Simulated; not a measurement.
# B2Fe2Ho, PBE +U: a self-consistent calculation at fixed positions

Program: an electronic-structure code (development build), plane waves with its own PAW datasets. The cell is strained, with displaced atoms. It was generated, and needn't be a real material.

## Input

Lengths are in Å, energies in eV and positions fractional. Keys for the starting density, mixing and convergence are left out.

```yaml
crystal:
  lattice:
    - [0.052788, 3.579134, -0.025138]
    - [3.59315, 0.052788, -0.036671]
    - [1.871965, 1.849548, -4.72389]
  atoms:
    - { symbol: B, position: [0.390697, 0.364781, 0.238554] }
    - { symbol: B, position: [0.619494, 0.625368, 0.751586] }
    - { symbol: Fe, position: [0.753255, 0.246642, 0.50862] }
    - { symbol: Fe, position: [0.218816, 0.758468, 0.505201] }
    - { symbol: Ho, position: [0.003572, 0.998189, 0.999031] }
kpoints:
  mp_grid: { grid: [5, 5, 4], shift: [0.0, 0.5, 0.0] }
magnetization:
  spin_polarized: true
scf:
  occupations: { method: methfessel_paxton, width: 0.0581 }
hamiltonian:
  pseudopotentials: { kind: paw }
  xc: pbe
  hubbard:
    projectors: all-electron-ortho-atomic
    sites:
      - { species: Fe, l: d, u: 5.38, j: 0.54 }
      - { species: Ho, l: f, u: 7.97, j: 0.69 }
basis:
  ecutwfc: 420
```

## Result

- Free energy: -20586.8411 eV per cell, -4117.3682 eV per atom (its zero depends on the PAW datasets)
- Energy extrapolated to zero smearing: -20586.8411 eV per cell
- Valence electrons: 59
- k-points at the start of the run: 51
- Spin: collinear
- Total spin moment of the cell: about 0.5 μB

Electrons near each atom are the smooth valence density's integral over a sphere (radii in Å: B 1.15, Fe 1.40, Ho 1.40). The spheres may overlap, only waves up to 11 Å⁻¹ are summed, and the values aren't ionic charges. The spin moments are the program's own, from other spheres that don't overlap.

| Atom | Electrons | Spin moment, μB |
|---|---|---|
| B 1 | 2.81 | -0.16 |
| B 2 | 2.91 | -0.15 |
| Fe 3 | 16.17 | 2.43 |
| Fe 4 | 16.19 | 2.40 |
| Ho 5 | 18.94 | -4.09 |

Long-wave Fourier components of the smooth valence density, as its integral over the cell times exp(-iG·r), in electrons:

| h k l | d, Å | Re | Im |
|---|---|---|---|
| 0 0 1 | 4.692 | -10.3 | 1.31 |
| 0 1 1 | 3.377 | 11.4 | 0.13 |
| 1 0 1 | 3.358 | 9.31 | -0.37 |
| 0 1 0 | 3.332 | 13.0 | 0.08 |
| 1 0 0 | 3.328 | 14.6 | 0.00 |
| 1 1 1 | 2.572 | -6.70 | -0.58 |
| 1 -1 0 | 2.498 | -6.48 | -2.61 |
| 0 1 2 | 2.383 | 12.5 | 0.34 |
| 1 0 2 | 2.371 | 14.8 | -0.09 |
| 0 0 2 | 2.346 | 28.4 | -1.66 |
| 1 0 -1 | 2.339 | 10.1 | -0.63 |
| 0 1 -1 | 2.335 | 11.1 | 0.04 |
| 1 1 2 | 2.279 | 29.5 | -0.26 |
| 1 1 0 | 2.233 | 28.9 | 1.20 |

This state isn't known to be the ground state. An open f shell has many self-consistent states, and a run often ends in a higher one.
